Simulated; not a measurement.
# AlAg2Tm, PBE +U: a self-consistent calculation at fixed positions

Program: an electronic-structure code (development build), plane waves with its own PAW datasets. The cell is a known structure type with other elements put in, then strained and with its atoms displaced. It was generated, and needn't be a real material.

## Input

Lengths are in Å, energies in eV and positions fractional. Keys for the starting density, mixing and convergence are left out.

```yaml
crystal:
  lattice:
    - [-0.057673, 3.253279, 3.202116]
    - [3.047, -0.031641, 3.176085]
    - [3.060734, 3.240981, -0.045375]
  atoms:
    - { symbol: Al, position: [0.024763, 0.003622, 0.996587] }
    - { symbol: Ag, position: [0.276385, 0.252395, 0.233593] }
    - { symbol: Ag, position: [0.738585, 0.759523, 0.760862] }
    - { symbol: Tm, position: [0.508763, 0.493043, 0.494161], spin: 1.4 }
  symmetry: { detect: false, time_reversal: true }
kpoints:
  mp_grid: { grid: [5, 5, 5], shift: [0.0, 0.5, 0.5] }
magnetization:
  spin_polarized: true
scf:
  occupations: { method: fermi_dirac }
hamiltonian:
  pseudopotentials: { kind: paw }
  xc: pbe
  hubbard:
    projectors: all-electron-ortho-atomic
    sites: [{ species: Tm, l: f, u_eff: 3.15 }]
basis:
  ecutwfc: 420
```

## Result

- Free energy: -28629.5136 eV per cell, -7157.3784 eV per atom (its zero depends on the PAW datasets)
- Energy extrapolated to zero smearing: -28629.4573 eV per cell
- Valence electrons: 64
- k-points at the start of the run: 63
- Spin: collinear
- Total spin moment of the cell: about 1.5 μB

Electrons near each atom are the smooth valence density's integral over a sphere (radii in Å: Al 1.40, Ag 1.40, Tm 1.40). The spheres may overlap, only waves up to 11 Å⁻¹ are summed, and the values aren't ionic charges. The spin moments are the program's own, from other spheres that don't overlap.

| Atom | Electrons | Spin moment, μB |
|---|---|---|
| Al 1 | 2.29 | 0.00 |
| Ag 2 | 18.41 | 0.00 |
| Ag 3 | 18.41 | 0.00 |
| Tm 4 | 21.20 | 1.49 |

Eigenvalues of the Hubbard occupation matrices (spin up; spin down):

- Tm 4 4f: 1.00 1.00 1.00 1.00 1.00 1.00 1.00; 0.01 0.53 0.99 0.99 0.99 0.99 1.00

Long-wave Fourier components of the smooth valence density, as its integral over the cell times exp(-iG·r), in electrons:

| h k l | d, Å | Re | Im |
|---|---|---|---|
| 1 0 0 | 3.714 | -19.9 | 0.96 |
| 0 0 1 | 3.694 | -14.0 | -0.58 |
| 0 1 0 | 3.671 | -15.8 | -0.81 |
| 1 1 1 | 3.623 | -16.1 | -0.62 |
| 1 0 1 | 3.263 | -9.46 | 0.38 |
| 1 1 0 | 3.211 | -9.19 | 1.91 |
| 0 1 1 | 3.082 | -9.04 | 1.80 |
| 0 1 -1 | 2.296 | 32.7 | -0.99 |
| 2 1 1 | 2.281 | 32.2 | -2.59 |
| 1 -1 0 | 2.256 | 31.9 | -1.45 |
| 1 0 -1 | 2.249 | 31.6 | -2.38 |
| 1 1 2 | 2.225 | 31.6 | -0.15 |
| 1 2 1 | 2.199 | 31.1 | -1.08 |
| 2 0 1 | 1.963 | -9.05 | 0.68 |

This state isn't known to be the ground state. An open f shell has many self-consistent states, and a run often ends in a higher one.
